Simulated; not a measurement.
# Ta2P2, r2SCAN with spin-orbit coupling: a self-consistent calculation at fixed positions

Program: an electronic-structure code (development build), plane waves with its own PAW datasets. The cell is strained, with displaced atoms. It was generated, and needn't be a real material.

## Input

Lengths are in Å, energies in eV and positions fractional. Keys for the starting density, mixing and convergence are left out.

```yaml
crystal:
  lattice:
    - [-0.023028, 3.377887, -0.046462]
    - [3.377755, -0.023028, -0.048082]
    - [1.759593, 1.75689, -5.865207]
  atoms:
    - { symbol: Ta, position: [0.991844, 0.019405, 0.990303] }
    - { symbol: Ta, position: [0.750597, 0.259005, 0.499185] }
    - { symbol: P, position: [0.459677, 0.498316, 0.012135] }
    - { symbol: P, position: [0.260063, 0.756698, 0.494643] }
kpoints:
  mp_grid: { grid: [6, 6, 3], shift: [0.0, 0.0, 0.5] }
magnetization:
  noncollinear: true
  spin_orbit: true
scf:
  occupations: { method: fermi_dirac }
hamiltonian:
  pseudopotentials: { kind: paw_fr }
  xc: r2scan
basis:
  ecutwfc: 500
```

## Result

- Free energy: -21359.3119 eV per cell, -5339.8280 eV per atom (its zero depends on the PAW datasets)
- Energy extrapolated to zero smearing: -21359.2835 eV per cell
- Valence electrons: 36
- k-points at the start of the run: 56
- Spin: spinor wavefunctions, with every site's spin moment under 0.01 μB

Electrons near each atom are the smooth valence density's integral over a sphere (radii in Å: Ta 1.40, P 1.39). The spheres may overlap, only waves up to 11 Å⁻¹ are summed, and the values aren't ionic charges.

| Atom | Electrons |
|---|---|
| Ta 1 | 11.44 |
| Ta 2 | 11.44 |
| P 3 | 5.14 |
| P 4 | 5.14 |

Long-wave Fourier components of the smooth valence density, as the integral over the cell of the density times exp(-iG·r), in electrons:

| h k l | d, Å | Re | Im |
|---|---|---|---|
| 0 0 1 | 5.814 | -0.03 | 0.19 |
| 0 1 1 | 3.268 | 5.47 | 4.78 |
| 1 0 1 | 3.267 | 5.18 | -4.72 |
| 1 0 0 | 3.219 | 4.99 | 4.88 |
| 0 1 0 | 3.218 | 4.67 | -5.93 |
| 0 0 2 | 2.907 | 16.0 | 0.69 |
| 0 1 2 | 2.583 | 3.88 | -4.00 |
| 1 0 2 | 2.582 | 4.05 | 4.91 |
| 1 0 -1 | 2.512 | 4.15 | -4.45 |
| 0 1 -1 | 2.511 | 4.18 | 2.98 |
| 1 -1 0 | 2.405 | -0.09 | 0.81 |
| 1 1 1 | 2.371 | -0.01 | 0.44 |
| 1 1 2 | 2.226 | 9.64 | 0.06 |
| 1 -1 -1 | 2.223 | 9.63 | 0.84 |

This state isn't known to be the ground state.
